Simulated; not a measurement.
# Ho2Pt6, PBE: a self-consistent calculation at fixed positions

Program: an electronic-structure code (development build), plane waves with its own PAW datasets. The cell matches entry 2311009 of the Crystallography Open Database, at 1.015 times its volume per atom.

## Input

Lengths are in Å, energies in eV and positions fractional. Keys for the starting density, mixing and convergence are left out.

```yaml
crystal:
  lattice:
    - [4.08435911, 4.08435911, 0.0]
    - [0.0, 4.08435911, 4.08435911]
    - [4.08435911, 0.0, 4.08435911]
  atoms:
    - { symbol: Ho, position: [0.0, 0.0, 0.0], spin: 4.0 }
    - { symbol: Ho, position: [0.5, 0.5, 0.5], spin: 4.0 }
    - { symbol: Pt, position: [0.0, 0.5, 0.0] }
    - { symbol: Pt, position: [0.5, 0.0, 0.5] }
    - { symbol: Pt, position: [0.0, 0.0, 0.5] }
    - { symbol: Pt, position: [0.5, 0.5, 0.0] }
    - { symbol: Pt, position: [0.0, 0.5, 0.5] }
    - { symbol: Pt, position: [0.5, 0.0, 0.0] }
kpoints:
  mp_grid: { grid: [4, 4, 4], shift: [0.0, 0.0, 0.0] }
magnetization:
  spin_polarized: true
scf:
  occupations: { method: tetrahedron }
hamiltonian:
  pseudopotentials: { kind: paw }
  xc: pbe
basis:
  ecutwfc: 420
```

## Result

- Free energy: -97783.9141 eV per cell, -12222.9893 eV per atom (its zero depends on the PAW datasets)
- Valence electrons: 150
- k-points at the start of the run: 36 (the crystal's symmetry wasn't imposed)
- Spin: collinear
- Total spin moment of the cell: about 8.1 μB

Electrons near each atom are the smooth valence density's integral over a sphere (radii in Å: Ho 1.40, Pt 1.40). The spheres may overlap, only waves up to 11 Å⁻¹ are summed, and the values aren't ionic charges. The spin moments are the program's own, from other spheres that don't overlap.

| Atom | Electrons | Spin moment, μB |
|---|---|---|
| Ho 1 | 19.11 | 3.86 |
| Ho 2 | 19.11 | 3.86 |
| Pt 3 | 17.02 | 0.05 |
| Pt 4 | 17.02 | 0.05 |
| Pt 5 | 17.02 | 0.05 |
| Pt 6 | 17.02 | 0.05 |
| Pt 7 | 17.02 | 0.06 |
| Pt 8 | 17.02 | 0.06 |

Long-wave Fourier components of the smooth valence density, as its integral over the cell times exp(-iG·r), in electrons:

| h k l | d, Å | Re | Im |
|---|---|---|---|
| 0 1 1 | 4.084 | 5.04 | 0.00 |
| 1 0 1 | 4.084 | 5.04 | 0.00 |
| 1 1 0 | 4.084 | 5.04 | 0.00 |
| 0 1 -1 | 2.888 | 5.25 | 0.00 |
| 1 0 -1 | 2.888 | 5.25 | 0.00 |
| 1 1 2 | 2.888 | 5.25 | 0.00 |
| 1 2 1 | 2.888 | 5.25 | 0.00 |
| 1 -1 0 | 2.888 | 5.25 | 0.00 |
| 2 1 1 | 2.888 | 5.24 | 0.00 |
| 0 0 2 | 2.358 | 71.4 | 0.00 |
| 0 2 0 | 2.358 | 71.4 | 0.00 |
| 2 0 0 | 2.358 | 71.4 | 0.00 |
| 2 2 2 | 2.358 | 71.4 | 0.00 |
| 0 2 2 | 2.042 | 58.6 | 0.00 |

This state isn't known to be the ground state. An open f shell has many self-consistent states, and a run often ends in a higher one.
